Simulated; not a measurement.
# OFH, r2SCAN: a self-consistent calculation at fixed positions

Program: an electronic-structure code (development build), plane waves with its own PAW datasets. The system is an isolated atom, molecule or cluster in a periodic box.

## Input

Lengths are in Å, energies in eV and positions fractional. Keys for the starting density, mixing and convergence are left out.

```yaml
crystal:
  lattice:
    - [9.987581, 0.0, 0.0]
    - [0.0, 9.930903, 0.0]
    - [0.0, 0.0, 9.610131]
  atoms:
    - { symbol: O, position: [0.45747895, 0.52522487, 0.545826749] }
    - { symbol: F, position: [0.562990876, 0.43950327, 0.518060843] }
    - { symbol: H, position: [0.437009124, 0.56049673, 0.454173251] }
kpoints:
  mp_grid: { grid: [1, 1, 1], shift: [0.0, 0.0, 0.0] }
magnetization:
  spin_polarized: false
scf:
  occupations: { method: fermi_dirac, width: 0.0401 }
  lower_state_search: "off"
hamiltonian:
  pseudopotentials: { kind: paw }
  xc: r2scan
basis:
  ecutwfc: 500
```

## Result

- Free energy: -1389.6355 eV per cell, -463.2118 eV per atom (its zero depends on the PAW datasets)
- Energy extrapolated to zero smearing: -1389.6355 eV per cell
- Valence electrons: 14
- k-points at the start of the run: 1
- Spin: not polarised

Electrons near each atom are the smooth valence density's integral over a sphere (radii in Å: O 0.95, F 0.96, H 0.66). The spheres may overlap, only waves up to 11 Å⁻¹ are summed, and the values aren't ionic charges.

| Atom | Electrons |
|---|---|
| O 1 | 5.87 |
| F 2 | 6.77 |
| H 3 | 1.05 |

Long-wave Fourier components of the smooth valence density, as its integral over the cell times exp(-iG·r), in electrons:

| h k l | d, Å | Re | Im |
|---|---|---|---|
| 1 0 0 | 9.988 | -12.8 | 0.81 |
| 0 1 0 | 9.931 | -12.9 | -1.37 |
| 0 0 1 | 9.610 | -13.2 | 2.32 |
| 1 1 0 | 7.042 | 13.1 | 0.54 |
| 1 -1 0 | 7.042 | 10.5 | -1.84 |
| 1 0 1 | 6.925 | 12.2 | -3.00 |
| 1 0 -1 | 6.925 | 12.0 | 1.28 |
| 0 1 1 | 6.906 | 12.3 | -0.81 |
| 0 1 -1 | 6.906 | 12.2 | 3.55 |
| 1 1 1 | 5.680 | -12.5 | 1.67 |
| 1 1 -1 | 5.680 | -12.2 | -2.65 |
| 1 -1 1 | 5.680 | -10.0 | 3.75 |
| 1 -1 -1 | 5.680 | -9.89 | 0.03 |
| 2 0 0 | 4.994 | 9.55 | -1.33 |

This state isn't known to be the ground state.
